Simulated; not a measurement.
# O2Lu2Br6, HSE06: a self-consistent calculation at fixed positions

Program: an electronic-structure code (development build), plane waves with its own PAW datasets. The cell is a known structure type with other elements put in, at an estimated volume. It was generated, and needn't be a real material.

## Input

Lengths are in Å, energies in eV and positions fractional. Keys for the starting density, mixing and convergence are left out.

```yaml
crystal:
  lattice:
    - [0.0, 3.916439, 0.0]
    - [8.554753, -1.958219, 0.0]
    - [3.791287, 0.0, -8.649107]
  atoms:
    - { symbol: O, position: [0.731, 0.462, 0.579] }
    - { symbol: O, position: [0.269, 0.538, 0.421] }
    - { symbol: Lu, position: [0.196, 0.392, 0.6849] }
    - { symbol: Lu, position: [0.804, 0.608, 0.3151] }
    - { symbol: Br, position: [0.33, 0.66, 0.7505] }
    - { symbol: Br, position: [0.67, 0.34, 0.2495] }
    - { symbol: Br, position: [0.6169, 0.2338, 0.9341] }
    - { symbol: Br, position: [0.3831, 0.7662, 0.0659] }
    - { symbol: Br, position: [0.0479, 0.0958, 0.6497] }
    - { symbol: Br, position: [0.9521, 0.9042, 0.3503] }
kpoints:
  mp_grid: { grid: [3, 1, 1], shift: [0, 0, 0] }
magnetization:
  spin_polarized: false
scf:
  occupations: { method: fermi_dirac }
hamiltonian:
  pseudopotentials: { kind: paw }
  xc: hse06
basis:
  ecutwfc: 420
```

## Result

The hybrid ran on the mesh above. Its free energy and density were then corrected to a 5×3×2 mesh, by adding the change that a PBE run showed between the two meshes.

- Free energy: -47314.4357 eV per cell, -4731.4436 eV per atom (its zero depends on the PAW datasets)
- Valence electrons: 104
- k-points at the start of the run: 2
- Spin: not polarised

Electrons near each atom are the smooth valence density's integral over a sphere (radii in Å: O 0.95, Lu 1.40, Br 1.40). The spheres may overlap, only waves up to 11 Å⁻¹ are summed, and the values aren't ionic charges.

| Atom | Electrons |
|---|---|
| O 1 | 5.63 |
| O 2 | 5.63 |
| Lu 3 | 23.00 |
| Lu 4 | 23.00 |
| Br 5 | 5.95 |
| Br 6 | 5.95 |
| Br 7 | 5.95 |
| Br 8 | 5.95 |
| Br 9 | 5.93 |
| Br 10 | 5.93 |

Long-wave Fourier components of the smooth valence density, as its integral over the cell times exp(-iG·r), in electrons:

| h k l | d, Å | Re | Im |
|---|---|---|---|
| 0 0 1 | 8.649 | -24.9 | 0.00 |
| 0 1 0 | 7.835 | -42.6 | 0.00 |
| 0 1 1 | 7.493 | 47.4 | 0.00 |
| 0 1 -1 | 4.908 | -7.11 | 0.00 |
| 0 1 2 | 4.659 | 0.39 | 0.00 |
| 0 0 2 | 4.325 | -27.6 | 0.00 |
| 0 2 1 | 4.271 | -44.2 | 0.00 |
| 0 2 0 | 3.917 | 8.85 | 0.00 |
| 1 -1 0 | 3.800 | 9.50 | 0.00 |
| 1 0 0 | 3.800 | 9.50 | 0.00 |
| 0 2 2 | 3.747 | 22.0 | 0.00 |
| 1 0 1 | 3.611 | 20.9 | 0.00 |
| 1 -1 -1 | 3.611 | 20.9 | 0.00 |
| 1 -1 1 | 3.360 | -44.9 | 0.00 |

This state isn't known to be the ground state.
